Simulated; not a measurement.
# Sn4Pd4, a composed functional: a self-consistent calculation at fixed positions

Program: an electronic-structure code (development build), plane waves with its own PAW datasets. The cell is disordered. It was generated, and needn't be a real material.

## Input

Lengths are in Å, energies in eV and positions fractional. Keys for the starting density, mixing and convergence are left out.

```yaml
crystal:
  lattice:
    - [4.25053, 0.352036, -0.902787]
    - [1.032979, 5.35402, 0.173376]
    - [1.706299, -0.043916, 6.481563]
  atoms:
    - { symbol: Sn, position: [0.989072, 0.953596, 0.180745] }
    - { symbol: Sn, position: [0.350842, 0.640767, 0.459944] }
    - { symbol: Sn, position: [0.401182, 0.352012, 0.818801] }
    - { symbol: Sn, position: [0.248069, 0.880703, 0.80731] }
    - { symbol: Pd, position: [0.81563, 0.581073, 0.980027] }
    - { symbol: Pd, position: [0.390995, 0.251964, 0.221922] }
    - { symbol: Pd, position: [0.9433, 0.342608, 0.522577] }
    - { symbol: Pd, position: [0.755915, 0.906549, 0.56395] }
kpoints:
  mp_grid: { grid: [4, 4, 3], shift: [0.0, 0.5, 0.0] }
magnetization:
  spin_polarized: false
scf:
  occupations: { method: fermi_dirac }
  lower_state_search: "off"
hamiltonian:
  pseudopotentials: { kind: paw }
  xc: { exchange: { slater: 0.57, rpbe: 0.43 }, correlation: lda }
basis:
  ecutwfc: 420
```

## Result

- Free energy: -51580.5705 eV per cell, -6447.5713 eV per atom (its zero depends on the PAW datasets)
- Energy extrapolated to zero smearing: -51580.5192 eV per cell
- Valence electrons: 128
- k-points at the start of the run: 24
- Spin: not polarised

Electrons near each atom are the smooth valence density's integral over a sphere (radii in Å: Sn 1.40, Pd 1.40). The spheres may overlap, only waves up to 11 Å⁻¹ are summed, and the values aren't ionic charges.

| Atom | Electrons |
|---|---|
| Sn 1 | 12.42 |
| Sn 2 | 12.57 |
| Sn 3 | 12.45 |
| Sn 4 | 12.53 |
| Pd 5 | 17.26 |
| Pd 6 | 17.33 |
| Pd 7 | 17.33 |
| Pd 8 | 17.45 |

Long-wave Fourier components of the smooth valence density, as its integral over the cell times exp(-iG·r), in electrons:

| h k l | d, Å | Re | Im |
|---|---|---|---|
| 0 0 1 | 6.682 | -9.41 | 3.06 |
| 0 1 0 | 5.262 | -4.15 | -1.59 |
| 0 1 1 | 4.265 | -15.9 | -2.25 |
| 1 0 0 | 4.211 | 4.54 | -0.51 |
| 0 1 -1 | 4.014 | 5.60 | 5.10 |
| 1 1 0 | 3.793 | -3.89 | 7.33 |
| 1 0 1 | 3.611 | -6.29 | -5.38 |
| 1 0 -1 | 3.515 | 0.07 | -2.98 |
| 1 1 1 | 3.405 | 3.81 | -1.61 |
| 0 0 2 | 3.341 | 10.9 | -3.73 |
| 1 1 -1 | 3.201 | -14.0 | -0.89 |
| 1 -1 0 | 2.942 | 14.0 | -6.56 |
| 0 1 2 | 2.904 | -22.9 | -0.21 |
| 0 1 -2 | 2.744 | -15.2 | 29.2 |

This state isn't known to be the ground state.
